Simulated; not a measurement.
# Ni4S4, r2SCAN: a self-consistent calculation at fixed positions

Program: an electronic-structure code (development build), plane waves with its own PAW datasets. The cell is strained, with displaced atoms. It was generated, and needn't be a real material.

## Input

Lengths are in Å, energies in eV and positions fractional. Keys for the starting density, mixing and convergence are left out.

```yaml
crystal:
  lattice:
    - [5.294673, 3.011002, -0.058582]
    - [-1.721825, 2.93641, 0.039316]
    - [1.710266, 3.00037, 5.605535]
  atoms:
    - { symbol: Ni, position: [0.018077, 0.035264, 0.951048] }
    - { symbol: Ni, position: [0.538479, 0.514891, 0.984238] }
    - { symbol: Ni, position: [0.271418, 0.21033, 0.530949] }
    - { symbol: Ni, position: [0.781515, 0.855844, 0.449619] }
    - { symbol: S, position: [0.017803, 0.338082, 0.259907] }
    - { symbol: S, position: [0.54735, 0.933455, 0.247665] }
    - { symbol: S, position: [0.450595, 0.174684, 0.725225] }
    - { symbol: S, position: [0.974043, 0.645079, 0.75065] }
kpoints:
  mp_grid: { grid: [4, 6, 3], shift: [0.5, 0.0, 0.0] }
magnetization:
  spin_polarized: false
scf:
  occupations: { method: fermi_dirac }
  lower_state_search: "off"
hamiltonian:
  pseudopotentials: { kind: paw }
  xc: r2scan
basis:
  ecutwfc: 500
```

## Result

- Free energy: -27005.1594 eV per cell, -3375.6449 eV per atom (its zero depends on the PAW datasets)
- Energy extrapolated to zero smearing: -27005.0550 eV per cell
- Valence electrons: 96
- k-points at the start of the run: 36
- Spin: not polarised

Electrons near each atom are the smooth valence density's integral over a sphere (radii in Å: Ni 1.38, S 1.32). The spheres may overlap, only waves up to 11 Å⁻¹ are summed, and the values aren't ionic charges.

| Atom | Electrons |
|---|---|
| Ni 1 | 17.86 |
| Ni 2 | 17.47 |
| Ni 3 | 18.05 |
| Ni 4 | 18.05 |
| S 5 | 5.69 |
| S 6 | 5.42 |
| S 7 | 5.60 |
| S 8 | 5.56 |

Long-wave Fourier components of the smooth valence density, as its integral over the cell times exp(-iG·r), in electrons:

| h k l | d, Å | Re | Im |
|---|---|---|---|
| 0 0 1 | 5.613 | -0.66 | 4.59 |
| 1 0 0 | 5.395 | 1.72 | 2.04 |
| 1 0 1 | 5.311 | 8.86 | 4.99 |
| 0 1 1 | 3.277 | -6.84 | 0.93 |
| 0 1 0 | 3.237 | 12.6 | -5.99 |
| 1 0 -1 | 3.215 | -8.94 | 0.93 |
| 1 0 2 | 3.162 | -15.1 | 9.07 |
| 2 0 1 | 3.045 | 47.2 | -11.7 |
| 1 -1 0 | 2.987 | 46.8 | -0.35 |
| 1 1 1 | 2.954 | 46.1 | -11.4 |
| 0 0 2 | 2.807 | 37.3 | 12.6 |
| 2 0 0 | 2.698 | 7.16 | -0.20 |
| 1 -1 -1 | 2.669 | -7.20 | -6.15 |
| 2 0 2 | 2.656 | -5.19 | 5.60 |

This state isn't known to be the ground state.
